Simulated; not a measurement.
# P10Ce2, r2SCAN: a self-consistent calculation at fixed positions

Program: an electronic-structure code (development build), plane waves with its own PAW datasets. The cell is strained, with displaced atoms. It was generated, and needn't be a real material.

## Input

Lengths are in Å, energies in eV and positions fractional. Keys for the starting density, mixing and convergence are left out.

```yaml
crystal:
  lattice:
    - [4.802265, -0.054827, -0.139952]
    - [-0.107356, 9.98043, -0.068068]
    - [-1.483663, -0.022603, 5.362672]
  atoms:
    - { symbol: P, position: [0.887887, 0.093505, 0.541888] }
    - { symbol: P, position: [0.117181, 0.592115, 0.462508] }
    - { symbol: P, position: [0.128566, 0.906669, 0.460551] }
    - { symbol: P, position: [0.886515, 0.409099, 0.541514] }
    - { symbol: Ce, position: [0.457228, 0.241807, 0.134443] }
    - { symbol: Ce, position: [0.526677, 0.750751, 0.859174] }
    - { symbol: P, position: [0.786501, 0.038005, 0.887561] }
    - { symbol: P, position: [0.204777, 0.538022, 0.113188] }
    - { symbol: P, position: [0.205266, 0.96314, 0.115382] }
    - { symbol: P, position: [0.79988, 0.461387, 0.906846] }
    - { symbol: P, position: [0.214549, 0.248834, 0.585529] }
    - { symbol: P, position: [0.77489, 0.754169, 0.414875] }
kpoints:
  mp_grid: { grid: [4, 2, 4], shift: [0.0, 0.0, 0.0] }
magnetization:
  spin_polarized: false
scf:
  occupations: { method: fermi_dirac }
  lower_state_search: standard
hamiltonian:
  pseudopotentials: { kind: paw }
  xc: r2scan
basis:
  ecutwfc: 500
```

## Result

- Free energy: -20777.7463 eV per cell, -1731.4789 eV per atom (its zero depends on the PAW datasets)
- Energy extrapolated to zero smearing: -20777.5020 eV per cell
- Valence electrons: 74
- k-points at the start of the run: 20
- Spin: not polarised

Electrons near each atom are the smooth valence density's integral over a sphere (radii in Å: P 1.39, Ce 1.40). The spheres may overlap, only waves up to 11 Å⁻¹ are summed, and the values aren't ionic charges.

| Atom | Electrons |
|---|---|
| P 1 | 4.85 |
| P 2 | 4.83 |
| P 3 | 4.84 |
| P 4 | 4.77 |
| Ce 5 | 9.23 |
| Ce 6 | 9.24 |
| P 7 | 4.72 |
| P 8 | 4.84 |
| P 9 | 4.78 |
| P 10 | 4.77 |
| P 11 | 4.78 |
| P 12 | 4.65 |

Long-wave Fourier components of the smooth valence density, as its integral over the cell times exp(-iG·r), in electrons:

| h k l | d, Å | Re | Im |
|---|---|---|---|
| 0 1 0 | 9.978 | 0.71 | -0.01 |
| 0 0 1 | 5.317 | 2.13 | -0.04 |
| 0 2 0 | 4.989 | -5.33 | -0.68 |
| 0 1 -1 | 4.721 | 4.70 | -0.31 |
| 0 1 1 | 4.663 | -4.70 | -0.42 |
| 1 0 0 | 4.590 | -0.98 | -0.99 |
| 1 -1 0 | 4.211 | 0.98 | 0.36 |
| 1 1 0 | 4.130 | -2.39 | -0.59 |
| 1 0 -1 | 4.128 | -6.99 | 0.21 |
| 1 -1 -1 | 3.830 | 10.6 | -0.19 |
| 1 1 -1 | 3.799 | -10.5 | -0.32 |
| 0 2 -1 | 3.665 | 0.08 | 0.06 |
| 0 2 1 | 3.611 | -0.54 | -0.80 |
| 1 -2 0 | 3.421 | 14.9 | -0.02 |

This state isn't known to be the ground state.
